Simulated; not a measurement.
# Yb2P2O8, PBE: a self-consistent calculation at fixed positions

Program: an electronic-structure code (development build), plane waves with its own PAW datasets. The cell is a slab in vacuum. It was generated, and needn't be a real material.

## Input

Lengths are in Å, energies in eV and positions fractional. Keys for the starting density, mixing and convergence are left out.

```yaml
crystal:
  lattice:
    - [5.701782, 0.0, 0.0]
    - [-1.535253, -5.412654, 0.0]
    - [0.0, 0.0, 12.020997]
  atoms:
    - { symbol: Yb, position: [0.805615, 0.692721, 0.050137] }
    - { symbol: Yb, position: [0.626048, 0.872002, 0.320843] }
    - { symbol: P, position: [0.414783, 0.093662, 0.140006] }
    - { symbol: P, position: [0.025974, 0.491487, 0.236521] }
    - { symbol: O, position: [0.173603, 0.976948, 0.080879] }
    - { symbol: O, position: [0.855375, 0.647833, 0.235953] }
    - { symbol: O, position: [0.512517, 0.333508, 0.077841] }
    - { symbol: O, position: [0.064016, 0.444088, 0.107499] }
    - { symbol: O, position: [0.262739, 0.588217, 0.288078] }
    - { symbol: O, position: [0.384656, 0.125829, 0.265488] }
    - { symbol: O, position: [0.906229, 0.2372, 0.288515] }
    - { symbol: O, position: [0.575069, 0.914761, 0.130847] }
kpoints:
  mp_grid: { grid: [4, 4, 1], shift: [0.5, 0.0, 0.0] }
magnetization:
  spin_polarized: false
scf:
  occupations: { method: fermi_dirac }
  lower_state_search: "off"
hamiltonian:
  pseudopotentials: { kind: paw }
  xc: pbe
basis:
  ecutwfc: 420
```

## Result

- Free energy: -33648.2514 eV per cell, -2804.0209 eV per atom (its zero depends on the PAW datasets)
- Energy extrapolated to zero smearing: -33647.9760 eV per cell
- Valence electrons: 106
- k-points at the start of the run: 8
- Spin: not polarised

Electrons near each atom are the smooth valence density's integral over a sphere (radii in Å: Yb 1.40, P 1.39, O 0.95). The spheres may overlap, only waves up to 11 Å⁻¹ are summed, and the values aren't ionic charges.

| Atom | Electrons |
|---|---|
| Yb 1 | 22.01 |
| Yb 2 | 22.02 |
| P 3 | 10.03 |
| P 4 | 10.34 |
| O 5 | 5.86 |
| O 6 | 6.00 |
| O 7 | 5.89 |
| O 8 | 5.75 |
| O 9 | 5.97 |
| O 10 | 5.85 |
| O 11 | 5.86 |
| O 12 | 5.93 |

Long-wave Fourier components of the smooth valence density, as its integral over the cell times exp(-iG·r), in electrons:

| h k l | d, Å | Re | Im |
|---|---|---|---|
| 0 0 1 | 12.021 | 31.8 | -73.6 |
| 0 0 2 | 6.011 | -14.9 | -15.8 |
| 1 0 0 | 5.485 | -6.33 | 25.5 |
| 0 1 0 | 5.413 | 5.00 | 26.5 |
| 1 0 1 | 4.990 | 22.6 | 16.3 |
| 1 0 -1 | 4.990 | -4.96 | 0.10 |
| 0 1 1 | 4.935 | 5.00 | 1.55 |
| 0 1 -1 | 4.935 | -23.9 | 16.2 |
| 1 -1 0 | 4.518 | 4.60 | 2.08 |
| 1 -1 1 | 4.229 | 24.3 | -21.6 |
| 1 -1 -1 | 4.229 | 0.85 | -31.2 |
| 1 0 2 | 4.052 | 6.77 | -4.84 |
| 1 0 -2 | 4.052 | 10.4 | 14.6 |
| 0 1 2 | 4.022 | -9.61 | 14.9 |

This state isn't known to be the ground state.
